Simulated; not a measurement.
# Zn2V4O8, a composed functional: a self-consistent calculation at fixed positions

Program: an electronic-structure code (development build), plane waves with its own PAW datasets. The cell matches entry 9012331 of the Crystallography Open Database, at 0.964 times its volume per atom.

## Input

Lengths are in Å, energies in eV and positions fractional. Keys for the starting density, mixing and convergence are left out.

```yaml
crystal:
  lattice:
    - [0.0, 4.15274045, 4.15274045]
    - [4.15274045, 0.0, 4.15274045]
    - [4.15274045, 4.15274045, 0.0]
  atoms:
    - { symbol: Zn, position: [0.0, 0.0, 0.0] }
    - { symbol: Zn, position: [0.25, 0.25, 0.25] }
    - { symbol: V, position: [0.625, 0.625, 0.625] }
    - { symbol: V, position: [0.125, 0.625, 0.625] }
    - { symbol: V, position: [0.625, 0.625, 0.125] }
    - { symbol: V, position: [0.625, 0.125, 0.625] }
    - { symbol: O, position: [0.385, 0.385, 0.385] }
    - { symbol: O, position: [0.405, 0.865, 0.865] }
    - { symbol: O, position: [0.385, 0.385, 0.845] }
    - { symbol: O, position: [0.865, 0.405, 0.865] }
    - { symbol: O, position: [0.845, 0.385, 0.385] }
    - { symbol: O, position: [0.865, 0.865, 0.865] }
    - { symbol: O, position: [0.385, 0.845, 0.385] }
    - { symbol: O, position: [0.865, 0.865, 0.405] }
kpoints:
  mp_grid: { grid: [4, 4, 4], shift: [0.0, 0.0, 0.0] }
magnetization:
  spin_polarized: false
scf:
  occupations: { method: fermi_dirac, width: 0.0591 }
  lower_state_search: "off"
hamiltonian:
  pseudopotentials: { kind: paw }
  xc: { exchange: r2scan, correlation: pbesol }
basis:
  ecutwfc: 500
```

## Result

- Free energy: -22913.9411 eV per cell, -1636.7101 eV per atom (its zero depends on the PAW datasets)
- Energy extrapolated to zero smearing: -22913.8615 eV per cell
- Valence electrons: 124
- k-points at the start of the run: 8
- Spin: not polarised

Electrons near each atom are the smooth valence density's integral over a sphere (radii in Å: Zn 1.40, V 1.40, O 0.95). The spheres may overlap, only waves up to 11 Å⁻¹ are summed, and the values aren't ionic charges.

| Atom | Electrons |
|---|---|
| Zn 1 | 11.93 |
| Zn 2 | 11.93 |
| V 3 | 12.96 |
| V 4 | 12.96 |
| V 5 | 12.96 |
| V 6 | 12.96 |
| O 7 | 5.83 |
| O 8 | 5.83 |
| O 9 | 5.83 |
| O 10 | 5.83 |
| O 11 | 5.83 |
| O 12 | 5.83 |
| O 13 | 5.83 |
| O 14 | 5.83 |

Long-wave Fourier components of the smooth valence density, as its integral over the cell times exp(-iG·r), in electrons:

| h k l | d, Å | Re | Im |
|---|---|---|---|
| 0 0 1 | 4.795 | -7.64 | 7.64 |
| 0 1 0 | 4.795 | -7.64 | 7.64 |
| 1 0 0 | 4.795 | -7.64 | 7.64 |
| 1 1 1 | 4.795 | -7.64 | -7.64 |
| 0 1 -1 | 2.936 | 17.1 | 0.00 |
| 1 0 -1 | 2.936 | 17.1 | 0.00 |
| 1 1 2 | 2.936 | 17.1 | 0.00 |
| 1 2 1 | 2.936 | 17.1 | 0.00 |
| 1 -1 0 | 2.936 | 17.1 | 0.00 |
| 2 1 1 | 2.936 | 17.1 | 0.00 |
| 1 1 -1 | 2.504 | 17.1 | -17.1 |
| 1 2 0 | 2.504 | 17.1 | 17.1 |
| 2 1 0 | 2.504 | 17.1 | 17.1 |
| 2 2 1 | 2.504 | 17.1 | -17.1 |

This state isn't known to be the ground state.
